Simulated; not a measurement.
# KWO3, PBE0: a self-consistent calculation at fixed positions

Program: an electronic-structure code (development build), plane waves with its own PAW datasets. The cell is a known structure type with other elements put in, then strained and with its atoms displaced. It was generated, and needn't be a real material.

## Input

Lengths are in Å, energies in eV and positions fractional. Keys for the starting density, mixing and convergence are left out.

```yaml
crystal:
  lattice:
    - [4.074434, -0.005539, 0.001705]
    - [-0.005539, 4.134311, -0.036423]
    - [0.001705, -0.036423, 4.205903]
  atoms:
    - { symbol: K, position: [0.999679, 0.993114, 0.997256] }
    - { symbol: W, position: [0.506846, 0.491163, 0.508397] }
    - { symbol: O, position: [0.498537, 0.511309, 0.014742] }
    - { symbol: O, position: [0.001892, 0.497595, 0.506646] }
    - { symbol: O, position: [0.492002, 0.002756, 0.509192] }
kpoints:
  mp_grid: { grid: [3, 3, 3], shift: [0, 0, 0] }
magnetization:
  spin_polarized: false
scf:
  occupations: { method: fermi_dirac }
hamiltonian:
  pseudopotentials: { kind: paw }
  xc: pbe0
basis:
  ecutwfc: 420
```

## Result

The hybrid ran on the mesh above. Its free energy and density were then corrected to a 5×4×4 mesh, by adding the change that a PBE run showed between the two meshes.

- Free energy: -13625.6701 eV per cell, -2725.1340 eV per atom (its zero depends on the PAW datasets)
- Valence electrons: 41
- k-points at the start of the run: 14
- Spin: not polarised

Electrons near each atom are the smooth valence density's integral over a sphere (radii in Å: K 1.40, W 1.40, O 0.95). The spheres may overlap, only waves up to 11 Å⁻¹ are summed, and the values aren't ionic charges.

| Atom | Electrons |
|---|---|
| K 1 | 7.87 |
| W 2 | 12.35 |
| O 3 | 5.67 |
| O 4 | 5.71 |
| O 5 | 5.69 |

Long-wave Fourier components of the smooth valence density, as its integral over the cell times exp(-iG·r), in electrons:

| h k l | d, Å | Re | Im |
|---|---|---|---|
| 0 0 1 | 4.205 | -8.20 | 0.64 |
| 0 1 0 | 4.134 | -8.17 | -0.05 |
| 1 0 0 | 4.074 | -8.07 | 0.04 |
| 0 1 -1 | 2.974 | 7.46 | 0.87 |
| 1 0 1 | 2.927 | 7.33 | 0.01 |
| 1 0 -1 | 2.925 | 7.33 | -0.13 |
| 0 1 1 | 2.923 | 7.39 | 1.28 |
| 1 -1 0 | 2.906 | 7.24 | -0.72 |
| 1 1 0 | 2.898 | 7.26 | -0.11 |
| 1 -1 1 | 2.405 | 9.92 | 0.45 |
| 1 1 -1 | 2.399 | 9.83 | 0.39 |
| 1 -1 -1 | 2.376 | 9.68 | 1.19 |
| 1 1 1 | 2.373 | 9.70 | -0.36 |
| 0 0 2 | 2.103 | 17.0 | -1.58 |

This state isn't known to be the ground state.
